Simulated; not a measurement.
# Au2UIn, r2SCAN: a self-consistent calculation at fixed positions

Program: an electronic-structure code (development build), plane waves with its own PAW datasets. The cell matches entry 1510434 of the Crystallography Open Database, at 1.032 times its volume per atom.

## Input

Lengths are in Å, energies in eV and positions fractional. Keys for the starting density, mixing and convergence are left out.

```yaml
crystal:
  lattice:
    - [0.0, 3.521373, 3.521373]
    - [3.521373, 0.0, 3.521373]
    - [3.521373, 3.521373, 0.0]
  atoms:
    - { symbol: Au, position: [0.25, 0.25, 0.25] }
    - { symbol: Au, position: [0.75, 0.75, 0.75] }
    - { symbol: U, position: [0.5, 0.5, 0.5] }
    - { symbol: In, position: [0.0, 0.0, 0.0] }
kpoints:
  mp_grid: { grid: [5, 5, 5], shift: [0.0, 0.0, 0.0] }
magnetization:
  spin_polarized: false
scf:
  occupations: { method: methfessel_paxton, width: 0.1941 }
  lower_state_search: standard
hamiltonian:
  pseudopotentials: { kind: paw }
  xc: r2scan
basis:
  ecutwfc: 500
```

## Result

- Free energy: -46038.6445 eV per cell, -11509.6611 eV per atom (its zero depends on the PAW datasets)
- Energy extrapolated to zero smearing: -46038.6431 eV per cell
- Valence electrons: 65
- k-points at the start of the run: 10
- Spin: not polarised

Electrons near each atom are the smooth valence density's integral over a sphere (radii in Å: Au 1.40, U 1.40, In 1.40). The spheres may overlap, only waves up to 11 Å⁻¹ are summed, and the values aren't ionic charges.

| Atom | Electrons |
|---|---|
| Au 1 | 17.95 |
| Au 2 | 17.95 |
| U 3 | 10.80 |
| In 4 | 11.47 |

Long-wave Fourier components of the smooth valence density, as the integral over the cell of the density times exp(-iG·r), in electrons:

| h k l | d, Å | Re | Im |
|---|---|---|---|
| 0 0 1 | 4.066 | 1.36 | 0.00 |
| 0 1 0 | 4.066 | 1.36 | 0.00 |
| 1 0 0 | 4.066 | 1.36 | 0.00 |
| 1 1 1 | 4.066 | 1.36 | 0.00 |
| 0 1 1 | 3.521 | -11.2 | 0.00 |
| 1 0 1 | 3.521 | -11.2 | 0.00 |
| 1 1 0 | 3.521 | -11.2 | 0.00 |
| 0 1 -1 | 2.490 | 29.3 | 0.00 |
| 1 0 -1 | 2.490 | 29.3 | 0.00 |
| 1 1 2 | 2.490 | 29.3 | 0.00 |
| 1 2 1 | 2.490 | 29.3 | 0.00 |
| 1 -1 0 | 2.490 | 29.3 | 0.00 |
| 2 1 1 | 2.490 | 29.3 | 0.00 |
| 0 1 2 | 2.123 | 2.68 | 0.00 |

This state isn't known to be the ground state.
